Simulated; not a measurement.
# H8Li2Au2, r2SCAN: a self-consistent calculation at fixed positions

Program: an electronic-structure code (development build), plane waves with its own PAW datasets. The cell is a known structure type with other elements put in, at an estimated volume. It was generated, and needn't be a real material.

## Input

Lengths are in Å, energies in eV and positions fractional. Keys for the starting density, mixing and convergence are left out.

```yaml
crystal:
  lattice:
    - [-6.971945, 0.0, 0.0]
    - [0.0, -2.868493, 2.860331]
    - [0.0, 2.868493, 2.860331]
  atoms:
    - { symbol: H, position: [0.75, 0.19602, 0.7549] }
    - { symbol: H, position: [0.25, 0.7549, 0.19602] }
    - { symbol: Li, position: [0.0, 0.0, 0.0] }
    - { symbol: Li, position: [0.5, 0.0, 0.0] }
    - { symbol: Au, position: [0.75, 0.016, 0.48496] }
    - { symbol: Au, position: [0.25, 0.48496, 0.016] }
    - { symbol: H, position: [0.90376, 0.82263, 0.47225] }
    - { symbol: H, position: [0.09624, 0.47225, 0.82263] }
    - { symbol: H, position: [0.59624, 0.82263, 0.47225] }
    - { symbol: H, position: [0.40376, 0.47225, 0.82263] }
    - { symbol: H, position: [0.75, 0.2399, 0.25086] }
    - { symbol: H, position: [0.25, 0.25086, 0.2399] }
kpoints:
  mp_grid: { grid: [3, 5, 5], shift: [0.0, 0.0, 0.0] }
magnetization:
  spin_polarized: false
scf:
  occupations: { method: tetrahedron }
  lower_state_search: "off"
hamiltonian:
  pseudopotentials: { kind: paw }
  xc: r2scan
basis:
  ecutwfc: 500
```

## Result

- Free energy: -26848.1686 eV per cell, -2237.3474 eV per atom (its zero depends on the PAW datasets)
- Valence electrons: 52
- k-points at the start of the run: 18
- Spin: not polarised

Electrons near each atom are the smooth valence density's integral over a sphere (radii in Å: H 0.66, Li 1.40, Au 1.40). The spheres may overlap, only waves up to 11 Å⁻¹ are summed, and the values aren't ionic charges.

| Atom | Electrons |
|---|---|
| H 1 | 1.03 |
| H 2 | 1.03 |
| Li 3 | 2.85 |
| Li 4 | 2.85 |
| Au 5 | 19.31 |
| Au 6 | 19.31 |
| H 7 | 1.01 |
| H 8 | 1.01 |
| H 9 | 1.01 |
| H 10 | 1.01 |
| H 11 | 1.02 |
| H 12 | 1.02 |

Long-wave Fourier components of the smooth valence density, as its integral over the cell times exp(-iG·r), in electrons:

| h k l | d, Å | Re | Im |
|---|---|---|---|
| 0 0 1 | 4.051 | 3.73 | -3.19 |
| 0 1 0 | 4.051 | 3.73 | -3.19 |
| 1 0 1 | 3.503 | -0.62 | -27.4 |
| 1 0 -1 | 3.503 | 0.62 | -27.4 |
| 1 1 0 | 3.503 | 0.62 | 27.4 |
| 1 -1 0 | 3.503 | -0.62 | 27.4 |
| 2 0 0 | 3.486 | -23.8 | 0.00 |
| 0 1 -1 | 2.869 | -19.7 | 0.00 |
| 0 1 1 | 2.860 | -19.3 | -2.05 |
| 1 1 -1 | 2.653 | -2.52 | 0.00 |
| 1 -1 1 | 2.653 | 2.52 | 0.00 |
| 2 0 1 | 2.642 | 2.89 | 3.45 |
| 2 0 -1 | 2.642 | 2.89 | -3.45 |
| 2 1 0 | 2.642 | 2.89 | 3.45 |

This state isn't known to be the ground state.
